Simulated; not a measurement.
# NiCsS2, LDA: a self-consistent calculation at fixed positions

Program: an electronic-structure code (development build), plane waves with its own PAW datasets. The cell is a known structure type with other elements put in, at an estimated volume. It was generated, and needn't be a real material.

## Input

Lengths are in Å, energies in eV and positions fractional. Keys for the starting density, mixing and convergence are left out.

```yaml
crystal:
  lattice:
    - [1.86688212, 3.23353172, 0.0]
    - [-1.86688212, 3.23353172, 0.0]
    - [0.0, 0.0, 6.97583818]
  atoms:
    - { symbol: Ni, position: [0.0, 0.0, 0.0], spin: 2, spin_axis: [1.0, 0.0, 0.0] }
    - { symbol: Cs, position: [0.0, 0.0, 0.5] }
    - { symbol: S, position: [0.3333, 0.3334, 0.245] }
    - { symbol: S, position: [0.6667, 0.6666, 0.755] }
kpoints:
  mp_grid: { grid: [6, 6, 3], shift: [0.0, 0.0, 0.5] }
magnetization:
  noncollinear: true
  spin_orbit: false
  spin_spiral: { q: [0.0, 0.0, 0.0] }
scf:
  occupations: { method: fermi_dirac }
hamiltonian:
  pseudopotentials: { kind: paw }
  xc: lda
basis:
  ecutwfc: 420
```

## Result

- Free energy: -13014.8645 eV per cell, -3253.7161 eV per atom (its zero depends on the PAW datasets)
- Energy extrapolated to zero smearing: -13014.7982 eV per cell
- Valence electrons: 39
- k-points at the start of the run: 34
- Spin: spinor wavefunctions

Electrons near each atom are the smooth valence density's integral over a sphere (radii in Å: Ni 1.38, Cs 1.40, S 1.32). The spheres may overlap, only waves up to 11 Å⁻¹ are summed, and the values aren't ionic charges. The spin moments are the program's own, under a smooth weight round each atom that overlaps its neighbours', so an atom can show some of a neighbour's spin and they needn't add up to the total. Each is in the spiral's frame at its atom.

| Atom | Electrons | Spin moment (x, y, z), μB |
|---|---|---|
| Ni 1 | 16.97 | 0.80, 0.00, 0.00 |
| Cs 2 | 6.92 | 0.02, 0.00, 0.00 |
| S 3 | 5.20 | 0.08, 0.00, 0.00 |
| S 4 | 5.20 | 0.08, 0.00, 0.00 |

Long-wave Fourier components of the smooth valence density, as its integral over the cell times exp(-iG·r), in electrons:

| h k l | d, Å | Re | Im |
|---|---|---|---|
| 0 0 1 | 6.976 | 10.1 | 0.00 |
| 0 0 2 | 3.488 | 11.7 | 0.00 |
| 0 1 0 | 3.233 | 14.5 | 0.00 |
| 1 0 0 | 3.233 | 14.5 | 0.00 |
| 1 1 0 | 3.233 | 14.5 | 0.00 |
| 0 1 1 | 2.934 | 6.13 | 0.00 |
| 0 1 -1 | 2.934 | 14.8 | 0.00 |
| 1 0 1 | 2.934 | 6.13 | 0.00 |
| 1 0 -1 | 2.934 | 14.8 | 0.00 |
| 1 1 1 | 2.934 | 14.8 | 0.00 |
| 1 1 -1 | 2.934 | 6.13 | 0.00 |
| 0 1 2 | 2.371 | 14.9 | 0.00 |
| 0 1 -2 | 2.371 | 14.9 | 0.00 |
| 1 0 2 | 2.371 | 14.9 | 0.00 |

This state isn't known to be the ground state.
